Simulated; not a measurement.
# Au2Nd2Sb2, PBE +U: a self-consistent calculation at fixed positions

Program: an electronic-structure code (development build), plane waves with its own PAW datasets. The cell is a known structure type with other elements put in, at an estimated volume. It was generated, and needn't be a real material.

## Input

Lengths are in Å, energies in eV and positions fractional. Keys for the starting density, mixing and convergence are left out.

```yaml
crystal:
  lattice:
    - [4.75664797, 0.0, 0.0]
    - [-2.37832398, 4.11938174, 0.0]
    - [0.0, 0.0, 7.92764357]
  atoms:
    - { symbol: Au, position: [0.3333, 0.6667, 0.0462] }
    - { symbol: Au, position: [0.6666, 0.3333, 0.5462] }
    - { symbol: Nd, position: [0.0, 0.0, 0.25], spin: 3.0 }
    - { symbol: Nd, position: [0.0, 0.0, 0.75], spin: 3.0 }
    - { symbol: Sb, position: [0.3333, 0.6667, 0.4733] }
    - { symbol: Sb, position: [0.6666, 0.3333, 0.9733] }
kpoints:
  mp_grid: { grid: [5, 5, 3], shift: [0.0, 0.0, 0.5] }
magnetization:
  spin_polarized: true
scf:
  occupations: { method: fermi_dirac }
hamiltonian:
  pseudopotentials: { kind: paw }
  xc: pbe
  hubbard:
    projectors: all-electron-ortho-atomic
    sites: [{ species: Nd, l: f, u_eff: 6.09 }]
basis:
  ecutwfc: 420
```

## Result

- Free energy: -53932.8903 eV per cell, -8988.8151 eV per atom (its zero depends on the PAW datasets)
- Energy extrapolated to zero smearing: -53932.8170 eV per cell
- Valence electrons: 96
- k-points at the start of the run: 24
- Spin: collinear
- Total spin moment of the cell: about 6.9 μB

Electrons near each atom are the smooth valence density's integral over a sphere (radii in Å: Au 1.40, Nd 1.40, Sb 1.40). The spheres may overlap, only waves up to 11 Å⁻¹ are summed, and the values aren't ionic charges. The spin moments are the program's own, from other spheres that don't overlap.

| Atom | Electrons | Spin moment, μB |
|---|---|---|
| Au 1 | 17.89 | 0.03 |
| Au 2 | 17.89 | 0.03 |
| Nd 3 | 11.42 | 3.16 |
| Nd 4 | 11.42 | 3.16 |
| Sb 5 | 13.19 | 0.00 |
| Sb 6 | 13.19 | 0.00 |

Long-wave Fourier components of the smooth valence density, as its integral over the cell times exp(-iG·r), in electrons:

| h k l | d, Å | Re | Im |
|---|---|---|---|
| 0 1 0 | 4.119 | -7.80 | 0.00 |
| 1 0 0 | 4.119 | -7.81 | -0.01 |
| 1 -1 0 | 4.119 | -7.81 | -0.01 |
| 0 0 2 | 3.964 | 26.9 | -8.57 |
| 0 1 1 | 3.655 | 9.74 | 5.02 |
| 0 1 -1 | 3.655 | -9.74 | 5.02 |
| 1 0 1 | 3.655 | -9.73 | -5.02 |
| 1 0 -1 | 3.655 | 9.73 | -5.01 |
| 1 -1 1 | 3.655 | 9.73 | 5.02 |
| 1 -1 -1 | 3.655 | -9.73 | 5.01 |
| 0 1 2 | 2.856 | -29.4 | 3.33 |
| 0 1 -2 | 2.856 | -29.4 | -3.33 |
| 1 0 2 | 2.856 | -29.4 | 3.32 |
| 1 0 -2 | 2.856 | -29.4 | -3.33 |

A later search on this cell and these settings reached a lower state, so the state above isn't the ground state. An open f shell has many self-consistent states, and a run often ends in a higher one.
